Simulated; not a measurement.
# Ru2F6, PBE with spin-orbit coupling: a self-consistent calculation at fixed positions

Program: an electronic-structure code (development build), plane waves with its own PAW datasets. The cell is strained, with displaced atoms. It was generated, and needn't be a real material.

## Input

Lengths are in Å, energies in eV and positions fractional. Keys for the starting density, mixing and convergence are left out.

```yaml
crystal:
  lattice:
    - [0.021485, -2.842336, 4.141269]
    - [2.304101, -1.599053, -4.098949]
    - [3.169244, 1.577738, 4.112738]
  atoms:
    - { symbol: Ru, position: [0.951151, 0.969842, 0.05382], spin: 2, spin_axis: [0.58402, 0.29074, 0.75788] }
    - { symbol: Ru, position: [0.536757, 0.508044, 0.467485], spin: 2, spin_axis: [0.58402, 0.29074, 0.75788] }
    - { symbol: F, position: [0.38568, 0.896138, 0.717121] }
    - { symbol: F, position: [0.170676, 0.307739, 0.782756] }
    - { symbol: F, position: [0.725334, 0.601237, 0.709511] }
    - { symbol: F, position: [0.554971, 0.058476, 0.224246] }
    - { symbol: F, position: [0.884817, 0.794837, 0.274801] }
    - { symbol: F, position: [0.260838, 0.377035, 0.218014] }
kpoints:
  mp_grid: { grid: [4, 4, 4], shift: [0.0, 0.5, 0.5] }
magnetization:
  noncollinear: true
  spin_orbit: true
scf:
  occupations: { method: methfessel_paxton, width: 0.0245 }
hamiltonian:
  pseudopotentials: { kind: paw_fr }
  xc: pbe
basis:
  ecutwfc: 420
```

## Result

- Free energy: -16602.0735 eV per cell, -2075.2592 eV per atom (its zero depends on the PAW datasets)
- Energy extrapolated to zero smearing: -16602.0735 eV per cell
- Valence electrons: 74
- k-points at the start of the run: 64
- Spin: spinor wavefunctions
- Total spin moment of the cell: about (1.6, -0.2, 1.1) μB

Electrons near each atom are the smooth valence density's integral over a sphere (radii in Å: Ru 1.40, F 0.96). The spheres may overlap, only waves up to 11 Å⁻¹ are summed, and the values aren't ionic charges. The spin moments are the program's own, under a smooth weight round each atom that overlaps its neighbours', so an atom can show some of a neighbour's spin and they needn't add up to the total.

| Atom | Electrons | Spin moment (x, y, z), μB |
|---|---|---|
| Ru 1 | 16.17 | 0.52, -0.03, 0.41 |
| Ru 2 | 16.01 | 0.57, -0.13, 0.38 |
| F 3 | 6.67 | 0.07, -0.01, 0.05 |
| F 4 | 6.70 | 0.06, -0.01, 0.04 |
| F 5 | 6.84 | 0.15, -0.03, 0.10 |
| F 6 | 6.72 | 0.09, -0.01, 0.07 |
| F 7 | 7.12 | 0.23, -0.03, 0.18 |
| F 8 | 6.73 | 0.09, -0.01, 0.06 |

Long-wave Fourier components of the smooth valence density, as its integral over the cell times exp(-iG·r), in electrons:

| h k l | d, Å | Re | Im |
|---|---|---|---|
| 0 0 1 | 4.612 | -0.74 | -6.63 |
| 1 0 0 | 4.146 | -4.52 | 2.74 |
| 0 1 0 | 4.135 | 0.57 | 3.72 |
| 1 -1 1 | 4.118 | 0.52 | -0.78 |
| 1 0 1 | 3.707 | 25.5 | -4.76 |
| 1 -1 0 | 3.672 | 27.3 | 0.01 |
| 0 1 -1 | 3.634 | 21.6 | 2.87 |
| 0 1 1 | 2.719 | 15.1 | -8.45 |
| 1 0 -1 | 2.696 | 11.8 | -0.39 |
| 1 -1 2 | 2.694 | 10.1 | -0.18 |
| 2 -1 1 | 2.511 | 5.26 | -5.44 |
| 1 1 0 | 2.506 | -2.27 | 3.15 |
| 1 -2 1 | 2.483 | 3.74 | -5.08 |
| 1 0 2 | 2.348 | 2.87 | 3.46 |

This state isn't known to be the ground state.
